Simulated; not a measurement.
# Fe2Y4, PBE: a self-consistent calculation at fixed positions

Program: an electronic-structure code (development build), plane waves with its own PAW datasets. The cell is a known structure type with other elements put in, then strained and with its atoms displaced. It was generated, and needn't be a real material.

## Input

Lengths are in Å, energies in eV and positions fractional. Keys for the starting density, mixing and convergence are left out.

```yaml
crystal:
  lattice:
    - [-3.591857, 3.600247, 3.201933]
    - [3.681338, -3.658217, 3.370174]
    - [3.643262, 3.709622, -3.268076]
  atoms:
    - { symbol: Fe, position: [0.209349, 0.159784, 0.980155] }
    - { symbol: Fe, position: [0.727814, 0.715328, 0.971231] }
    - { symbol: "Y", position: [0.646585, 0.134309, 0.842672] }
    - { symbol: "Y", position: [0.193095, 0.337559, 0.534352] }
    - { symbol: "Y", position: [0.308203, 0.844523, 0.148596] }
    - { symbol: "Y", position: [0.843691, 0.674797, 0.529179] }
kpoints:
  mp_grid: { grid: [4, 4, 4], shift: [0.0, 0.5, 0.5] }
magnetization:
  spin_polarized: false
scf:
  occupations: { method: fermi_dirac }
  lower_state_search: "off"
hamiltonian:
  pseudopotentials: { kind: paw }
  xc: pbe
basis:
  ecutwfc: 420
```

## Result

- Free energy: -24353.5473 eV per cell, -4058.9246 eV per atom (its zero depends on the PAW datasets)
- Energy extrapolated to zero smearing: -24353.3752 eV per cell
- Valence electrons: 76
- k-points at the start of the run: 32
- Spin: not polarised

Electrons near each atom are the smooth valence density's integral over a sphere (radii in Å: Fe 1.40, Y 1.40). The spheres may overlap, only waves up to 11 Å⁻¹ are summed, and the values aren't ionic charges.

| Atom | Electrons |
|---|---|
| Fe 1 | 15.39 |
| Fe 2 | 15.31 |
| Y 3 | 8.77 |
| Y 4 | 8.76 |
| Y 5 | 8.84 |
| Y 6 | 8.80 |

Long-wave Fourier components of the smooth valence density, as its integral over the cell times exp(-iG·r), in electrons:

| h k l | d, Å | Re | Im |
|---|---|---|---|
| 0 0 1 | 5.210 | 21.5 | 7.96 |
| 1 -1 0 | 5.136 | 20.6 | -7.48 |
| 0 1 0 | 4.959 | 6.53 | 2.87 |
| 0 1 -1 | 4.930 | 8.33 | 2.38 |
| 1 0 0 | 4.842 | 1.09 | -1.62 |
| 1 0 -1 | 4.824 | 1.86 | 0.24 |
| 1 -1 -1 | 3.661 | 11.2 | -9.84 |
| 1 -1 1 | 3.654 | 9.37 | 0.04 |
| 1 1 -1 | 3.285 | 1.40 | -7.34 |
| 0 1 1 | 2.963 | 18.1 | 1.49 |
| 1 -2 0 | 2.955 | -12.1 | -3.31 |
| 1 -2 1 | 2.947 | 17.8 | -5.38 |
| 0 1 -2 | 2.945 | -8.86 | -1.35 |
| 1 0 1 | 2.936 | -13.6 | -0.14 |

This state isn't known to be the ground state.
